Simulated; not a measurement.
# Ti2Os2, PBE +U with spin-orbit coupling: a self-consistent calculation at fixed positions

Program: an electronic-structure code (development build), plane waves with its own PAW datasets. The cell is a known structure type with other elements put in, at an estimated volume. It was generated, and needn't be a real material.

## Input

Lengths are in Å, energies in eV and positions fractional. Keys for the starting density, mixing and convergence are left out.

```yaml
crystal:
  lattice:
    - [3.903129, 0.0, 0.0]
    - [0.0, 3.903129, 0.0]
    - [0.0, 0.0, 3.740296]
  atoms:
    - { symbol: Ti, position: [0.0, 0.5, 0.5] }
    - { symbol: Ti, position: [0.5, 0.0, 0.5] }
    - { symbol: Os, position: [0.5, 0.5, 0.0] }
    - { symbol: Os, position: [0.0, 0.0, 0.0] }
kpoints:
  mp_grid: { grid: [5, 5, 5], shift: [0.5, 0.5, 0.0] }
magnetization:
  noncollinear: true
  spin_orbit: true
scf:
  occupations: { method: fermi_dirac, width: 0.023 }
hamiltonian:
  pseudopotentials: { kind: paw_fr }
  xc: pbe
  hubbard:
    projectors: all-electron-ortho-atomic
    sites: [{ species: Ti, l: d, u: 5.81, j: 0.77 }]
basis:
  ecutwfc: 420
```

## Result

- Free energy: -27818.0519 eV per cell, -6954.5130 eV per atom (its zero depends on the PAW datasets)
- Energy extrapolated to zero smearing: -27818.0448 eV per cell
- Valence electrons: 56
- k-points at the start of the run: 18
- Spin: spinor wavefunctions, with every site's spin moment under 0.01 μB

Electrons near each atom are the smooth valence density's integral over a sphere (radii in Å: Ti 1.40, Os 1.40). The spheres may overlap, only waves up to 11 Å⁻¹ are summed, and the values aren't ionic charges.

| Atom | Electrons |
|---|---|
| Ti 1 | 11.33 |
| Ti 2 | 11.33 |
| Os 3 | 15.15 |
| Os 4 | 15.15 |

Eigenvalues of the Hubbard occupation matrices (spin and orbital together):

- Ti 1 3d: 0.12 0.12 0.18 0.18 0.28 0.28 0.39 0.39 0.44 0.44
- Ti 2 3d: 0.12 0.12 0.18 0.18 0.28 0.28 0.39 0.39 0.44 0.44

Long-wave Fourier components of the smooth valence density, as the integral over the cell of the density times exp(-iG·r), in electrons:

| h k l | d, Å | Re | Im |
|---|---|---|---|
| 0 0 1 | 3.740 | 5.10 | 0.00 |
| 1 1 0 | 2.760 | 3.05 | 0.00 |
| 1 -1 0 | 2.760 | 3.05 | 0.00 |
| 1 1 1 | 2.221 | 23.0 | 0.00 |
| 1 1 -1 | 2.221 | 23.0 | 0.00 |
| 1 -1 1 | 2.221 | 23.0 | 0.00 |
| 1 -1 -1 | 2.221 | 23.0 | 0.00 |
| 0 2 0 | 1.952 | 18.9 | 0.00 |
| 2 0 0 | 1.952 | 18.9 | 0.00 |
| 0 0 2 | 1.870 | 17.1 | 0.00 |
| 0 2 1 | 1.730 | -0.42 | 0.00 |
| 0 2 -1 | 1.730 | -0.42 | 0.00 |
| 2 0 1 | 1.730 | -0.42 | 0.00 |
| 2 0 -1 | 1.730 | -0.42 | 0.00 |

A later search on this cell and these settings reached a lower state, so the state above isn't the ground state.
